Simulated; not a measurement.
# Ga2Na2P4K4, r2SCAN: a self-consistent calculation at fixed positions

Program: an electronic-structure code (development build), plane waves with its own PAW datasets. The cell matches entry 8104512 of the Crystallography Open Database, at 1.031 times its volume per atom.

## Input

Lengths are in Å, energies in eV and positions fractional. Keys for the starting density, mixing and convergence are left out.

```yaml
crystal:
  lattice:
    - [0.0, 0.0, 6.466765]
    - [6.680943, 0.0, 0.0]
    - [3.340471, 7.319436, -3.233382]
  atoms:
    - { symbol: Ga, position: [0.75, 0.5, 0.0] }
    - { symbol: Ga, position: [0.25, 0.5, 0.0] }
    - { symbol: Na, position: [0.25, 0.0, 0.0] }
    - { symbol: Na, position: [0.75, 0.0, 0.0] }
    - { symbol: P, position: [0.59198, 0.60648, 0.18396] }
    - { symbol: P, position: [0.40802, 0.39352, 0.81604] }
    - { symbol: P, position: [0.90802, 0.79044, 0.81604] }
    - { symbol: P, position: [0.09198, 0.20956, 0.18396] }
    - { symbol: K, position: [0.82476, 0.41737, 0.64952] }
    - { symbol: K, position: [0.17524, 0.58263, 0.35048] }
    - { symbol: K, position: [0.67524, 0.06689, 0.35048] }
    - { symbol: K, position: [0.32476, 0.93311, 0.64952] }
kpoints:
  mp_grid: { grid: [3, 3, 3], shift: [0.0, 0.0, 0.5] }
magnetization:
  spin_polarized: false
scf:
  occupations: { method: fermi_dirac, width: 0.0391 }
  lower_state_search: "off"
hamiltonian:
  pseudopotentials: { kind: paw }
  xc: r2scan
basis:
  ecutwfc: 500
```

## Result

- Free energy: -19771.5109 eV per cell, -1647.6259 eV per atom (its zero depends on the PAW datasets)
- Energy extrapolated to zero smearing: -19771.5109 eV per cell
- Valence electrons: 100
- k-points at the start of the run: 8
- Spin: not polarised

Electrons near each atom are the smooth valence density's integral over a sphere (radii in Å: Ga 1.40, Na 1.40, P 1.39, K 1.40). The spheres may overlap, only waves up to 11 Å⁻¹ are summed, and the values aren't ionic charges.

| Atom | Electrons |
|---|---|
| Ga 1 | 12.05 |
| Ga 2 | 12.05 |
| Na 3 | 8.33 |
| Na 4 | 8.33 |
| P 5 | 4.46 |
| P 6 | 4.46 |
| P 7 | 4.46 |
| P 8 | 4.46 |
| K 9 | 7.83 |
| K 10 | 7.83 |
| K 11 | 7.83 |
| K 12 | 7.83 |

Long-wave Fourier components of the smooth valence density, as its integral over the cell times exp(-iG·r), in electrons:

| h k l | d, Å | Re | Im |
|---|---|---|---|
| 0 0 1 | 7.319 | 29.4 | 0.00 |
| 0 1 0 | 6.078 | -10.8 | 0.00 |
| 0 1 1 | 6.078 | -10.8 | 0.00 |
| 0 1 -1 | 3.941 | -6.12 | 0.00 |
| 0 1 2 | 3.941 | -6.12 | 0.00 |
| 1 1 1 | 3.923 | 9.52 | 0.00 |
| 1 1 -1 | 3.923 | -9.52 | 0.00 |
| 1 -1 0 | 3.923 | -9.52 | 0.00 |
| 1 -1 -2 | 3.923 | 9.52 | 0.00 |
| 0 0 2 | 3.660 | 19.8 | 0.00 |
| 0 2 1 | 3.341 | 3.78 | 0.00 |
| 2 0 -1 | 3.233 | -2.14 | 0.00 |
| 0 2 0 | 3.039 | 41.1 | 0.00 |
| 0 2 2 | 3.039 | 41.1 | 0.00 |

This state isn't known to be the ground state.
